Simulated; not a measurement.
# S2O4, a composed functional: a self-consistent calculation at fixed positions

Program: an electronic-structure code (development build), plane waves with its own PAW datasets. The cell matches entry 9010972 of the Crystallography Open Database, at 0.993 times its volume per atom.

## Input

Lengths are in Å, energies in eV and positions fractional. Keys for the starting density, mixing and convergence are left out.

```yaml
crystal:
  lattice:
    - [-6.055771, 0.0, 0.0]
    - [0.0, -2.963038, 3.062803]
    - [0.0, 2.963038, 3.062803]
  atoms:
    - { symbol: S, position: [0.0, 0.0, 0.0] }
    - { symbol: S, position: [0.5, 0.5, 0.5] }
    - { symbol: O, position: [0.86, 0.968, 0.268] }
    - { symbol: O, position: [0.14, 0.268, 0.968] }
    - { symbol: O, position: [0.64, 0.468, 0.768] }
    - { symbol: O, position: [0.36, 0.768, 0.468] }
kpoints:
  mp_grid: { grid: [2, 3, 3], shift: [0, 0, 0] }
magnetization:
  spin_polarized: false
scf:
  occupations: { method: gaussian, width: 0.0207 }
hamiltonian:
  pseudopotentials: { kind: paw }
  xc: { exchange: pbesol, correlation: pbesol, exx: { coeff: 0.44 } }
basis:
  ecutwfc: 420
```

## Result

The hybrid ran on the mesh above. Its free energy and density were then corrected to a 3×4×4 mesh, by adding the change that a PBEsol run showed between the two meshes.

- Free energy: -4041.2855 eV per cell, -673.5476 eV per atom (its zero depends on the PAW datasets)
- Valence electrons: 36
- k-points at the start of the run: 8
- Spin: not polarised

Electrons near each atom are the smooth valence density's integral over a sphere (radii in Å: S 1.32, O 0.95). The spheres may overlap, only waves up to 11 Å⁻¹ are summed, and the values aren't ionic charges.

| Atom | Electrons |
|---|---|
| S 1 | 7.89 |
| S 2 | 7.89 |
| O 3 | 5.93 |
| O 4 | 5.93 |
| O 5 | 5.93 |
| O 6 | 5.93 |

Long-wave Fourier components of the smooth valence density, as its integral over the cell times exp(-iG·r), in electrons:

| h k l | d, Å | Re | Im |
|---|---|---|---|
| 1 0 1 | 3.484 | 11.1 | -4.75 |
| 1 0 -1 | 3.484 | 11.1 | 4.75 |
| 1 1 0 | 3.484 | 11.1 | -4.75 |
| 1 -1 0 | 3.484 | 11.1 | 4.75 |
| 0 1 1 | 3.063 | 6.22 | -17.7 |
| 2 0 0 | 3.028 | 1.48 | 0.00 |
| 0 1 -1 | 2.963 | -0.80 | 0.00 |
| 1 1 -1 | 2.662 | -12.1 | 0.00 |
| 1 -1 1 | 2.662 | 12.1 | 0.00 |
| 2 0 1 | 2.468 | 9.10 | -8.26 |
| 2 0 -1 | 2.468 | -9.10 | -8.26 |
| 2 1 0 | 2.468 | -9.10 | 8.26 |
| 2 -1 0 | 2.468 | 9.10 | 8.26 |
| 2 1 1 | 2.153 | 1.77 | 2.58 |

This state isn't known to be the ground state.
